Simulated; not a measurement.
# CdHgO6Gd2Cu, r2SCAN: a self-consistent calculation at fixed positions

Program: an electronic-structure code (development build), plane waves with its own PAW datasets. The cell is a stack of two films. It was generated, and needn't be a real material.

## Input

Lengths are in Å, energies in eV and positions fractional. Keys for the starting density, mixing and convergence are left out.

```yaml
crystal:
  lattice:
    - [3.693845, -0.079698, 0.057702]
    - [0.905989, 5.990307, -0.005849]
    - [0.112075, -0.025952, 7.138003]
  atoms:
    - { symbol: Cd, position: [0.882095, 0.295782, 0.300914] }
    - { symbol: Hg, position: [0.07735, 0.817022, 0.120128] }
    - { symbol: O, position: [0.843602, 0.527986, 0.053165] }
    - { symbol: O, position: [0.35047, 0.1135, 0.16857] }
    - { symbol: Gd, position: [0.213605, 0.970159, 0.542197] }
    - { symbol: Gd, position: [0.961724, 0.50453, 0.663994] }
    - { symbol: Cu, position: [0.65808, 0.162643, 0.899014] }
    - { symbol: O, position: [0.779424, 0.816997, 0.461309] }
    - { symbol: O, position: [0.369412, 0.681568, 0.756257] }
    - { symbol: O, position: [0.089671, 0.15677, 0.897058] }
    - { symbol: O, position: [0.579556, 0.236546, 0.610733] }
kpoints:
  mp_grid: { grid: [5, 3, 3], shift: [0.0, 0.5, 0.0] }
magnetization:
  spin_polarized: false
scf:
  occupations: { method: gaussian, width: 0.2736 }
  lower_state_search: standard
hamiltonian:
  pseudopotentials: { kind: paw }
  xc: r2scan
basis:
  ecutwfc: 500
```

## Result

- Free energy: -50814.0195 eV per cell, -4619.4563 eV per atom (its zero depends on the PAW datasets)
- Energy extrapolated to zero smearing: -50813.7556 eV per cell
- Valence electrons: 131
- k-points at the start of the run: 23
- Spin: not polarised

Electrons near each atom are the smooth valence density's integral over a sphere (radii in Å: Cd 1.40, Hg 1.40, O 0.95, Gd 1.40, Cu 1.40). The spheres may overlap, only waves up to 11 Å⁻¹ are summed, and the values aren't ionic charges.

| Atom | Electrons |
|---|---|
| Cd 1 | 18.76 |
| Hg 2 | 18.52 |
| O 3 | 5.51 |
| O 4 | 5.57 |
| Gd 5 | 16.08 |
| Gd 6 | 15.97 |
| Cu 7 | 19.52 |
| O 8 | 5.73 |
| O 9 | 5.68 |
| O 10 | 5.81 |
| O 11 | 5.66 |

Long-wave Fourier components of the smooth valence density, as its integral over the cell times exp(-iG·r), in electrons:

| h k l | d, Å | Re | Im |
|---|---|---|---|
| 0 0 1 | 7.135 | 1.46 | 3.25 |
| 0 1 0 | 6.008 | 13.2 | -15.3 |
| 0 1 -1 | 4.610 | 1.82 | 2.37 |
| 0 1 1 | 4.582 | 5.95 | -9.01 |
| 1 0 0 | 3.663 | 26.9 | 8.74 |
| 0 0 2 | 3.568 | 1.25 | -11.8 |
| 1 1 0 | 3.323 | 11.6 | -7.44 |
| 1 0 1 | 3.302 | -2.21 | -9.98 |
| 1 0 -1 | 3.217 | -3.53 | 19.9 |
| 0 1 -2 | 3.076 | -8.64 | 2.24 |
| 0 1 2 | 3.059 | 46.1 | 15.5 |
| 1 1 1 | 3.042 | -0.29 | 12.6 |
| 0 2 0 | 3.004 | -13.2 | -3.89 |
| 1 1 -1 | 2.983 | 18.2 | 22.3 |

This state isn't known to be the ground state.
